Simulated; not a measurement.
# SnPd, PBE: a self-consistent calculation at fixed positions

Program: an electronic-structure code (development build), plane waves with its own PAW datasets. The cell is a crystal's, with a point defect. It was generated, and needn't be a real material.

## Input

Lengths are in Å, energies in eV and positions fractional. Keys for the starting density, mixing and convergence are left out.

```yaml
crystal:
  lattice:
    - [-0.045054, 3.023792, 3.14258]
    - [3.221399, -0.040213, 3.137738]
    - [3.270197, 3.067748, -0.08901]
  atoms:
    - { symbol: Sn, position: [0.197352, 0.234778, 0.274819] }
    - { symbol: Pd, position: [0.506924, 0.530818, 0.424738] }
kpoints:
  mp_grid: { grid: [5, 5, 5], shift: [0.5, 0.0, 0.0] }
magnetization:
  spin_polarized: true
scf:
  occupations: { method: fermi_dirac }
hamiltonian:
  pseudopotentials: { kind: paw }
  xc: pbe
basis:
  ecutwfc: 420
```

## Result

- Free energy: -12996.7029 eV per cell, -6498.3514 eV per atom (its zero depends on the PAW datasets)
- Energy extrapolated to zero smearing: -12996.6820 eV per cell
- Valence electrons: 32
- k-points at the start of the run: 63
- Spin: collinear, with every site's spin moment under 0.01 μB

Electrons near each atom are the smooth valence density's integral over a sphere (radii in Å: Sn 1.40, Pd 1.40). The spheres may overlap, only waves up to 11 Å⁻¹ are summed, and the values aren't ionic charges.

| Atom | Electrons |
|---|---|
| Sn 1 | 12.17 |
| Pd 2 | 17.25 |

Long-wave Fourier components of the smooth valence density, as its integral over the cell times exp(-iG·r), in electrons:

| h k l | d, Å | Re | Im |
|---|---|---|---|
| 0 0 1 | 3.729 | -13.5 | -15.6 |
| 1 0 0 | 3.658 | -10.3 | -8.24 |
| 0 1 0 | 3.657 | -12.2 | -6.74 |
| 1 1 1 | 3.593 | -15.3 | 5.84 |
| 0 1 1 | 3.267 | 3.26 | 3.96 |
| 1 1 0 | 3.183 | 4.08 | -6.40 |
| 1 0 1 | 3.065 | 2.63 | 3.50 |
| 1 0 -1 | 2.314 | 13.4 | -1.50 |
| 1 2 1 | 2.247 | 14.3 | 2.53 |
| 0 1 -1 | 2.238 | 12.7 | -3.83 |
| 1 1 2 | 2.236 | 12.6 | 6.32 |
| 1 -1 0 | 2.235 | 14.4 | 2.68 |
| 2 1 1 | 2.179 | 13.0 | 4.90 |
| 0 1 2 | 1.975 | -4.14 | 0.07 |

This state isn't known to be the ground state.
